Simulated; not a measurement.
# Rb2AuF6, PBE: a self-consistent calculation at fixed positions

Program: an electronic-structure code (development build), plane waves with its own PAW datasets. The cell is a known structure type with other elements put in, then strained and with its atoms displaced. It was generated, and needn't be a real material.

## Input

Lengths are in Å, energies in eV and positions fractional. Keys for the starting density, mixing and convergence are left out.

```yaml
crystal:
  lattice:
    - [0.069109, 4.079834, 4.293133]
    - [4.214713, 0.006287, 4.355955]
    - [4.2243, 4.152244, -0.0033]
  atoms:
    - { symbol: Rb, position: [0.246676, 0.245616, 0.248997] }
    - { symbol: Rb, position: [0.750627, 0.747037, 0.757978] }
    - { symbol: Au, position: [0.004741, 0.011256, 0.009512] }
    - { symbol: F, position: [0.790471, 0.212097, 0.188466] }
    - { symbol: F, position: [0.21832, 0.807711, 0.208386] }
    - { symbol: F, position: [0.209507, 0.807577, 0.790697] }
    - { symbol: F, position: [0.799605, 0.197155, 0.804638] }
    - { symbol: F, position: [0.206959, 0.202623, 0.788833] }
    - { symbol: F, position: [0.799818, 0.795483, 0.207679] }
kpoints:
  mp_grid: { grid: [4, 4, 4], shift: [0.5, 0.5, 0.0] }
magnetization:
  spin_polarized: false
scf:
  occupations: { method: fermi_dirac }
  lower_state_search: "off"
hamiltonian:
  pseudopotentials: { kind: paw }
  xc: pbe
basis:
  ecutwfc: 420
```

## Result

- Free energy: -24523.8625 eV per cell, -2724.8736 eV per atom (its zero depends on the PAW datasets)
- Energy extrapolated to zero smearing: -24523.8049 eV per cell
- Valence electrons: 79
- k-points at the start of the run: 32
- Spin: not polarised

Electrons near each atom are the smooth valence density's integral over a sphere (radii in Å: Rb 1.40, Au 1.40, F 0.96). The spheres may overlap, only waves up to 11 Å⁻¹ are summed, and the values aren't ionic charges.

| Atom | Electrons |
|---|---|
| Rb 1 | 7.47 |
| Rb 2 | 7.47 |
| Au 3 | 22.23 |
| F 4 | 7.16 |
| F 5 | 6.97 |
| F 6 | 6.88 |
| F 7 | 6.98 |
| F 8 | 6.97 |
| F 9 | 6.85 |

Long-wave Fourier components of the smooth valence density, as its integral over the cell times exp(-iG·r), in electrons:

| h k l | d, Å | Re | Im |
|---|---|---|---|
| 0 0 1 | 4.890 | 26.6 | -0.75 |
| 1 1 1 | 4.884 | 25.8 | -2.64 |
| 0 1 0 | 4.871 | 27.0 | -1.26 |
| 1 0 0 | 4.777 | 25.3 | -0.73 |
| 1 1 0 | 4.325 | 16.9 | -3.31 |
| 0 1 1 | 4.184 | 17.4 | -2.37 |
| 1 0 1 | 4.112 | 17.0 | 0.59 |
| 1 2 1 | 3.029 | 12.8 | -3.24 |
| 0 1 -1 | 3.004 | 12.5 | -1.29 |
| 1 0 -1 | 2.986 | 12.1 | 1.34 |
| 1 1 2 | 2.961 | 12.4 | -1.63 |
| 2 1 1 | 2.957 | 11.6 | -0.07 |
| 1 -1 0 | 2.905 | 11.9 | -0.18 |
| 1 2 0 | 2.605 | 9.60 | -2.43 |

This state isn't known to be the ground state.
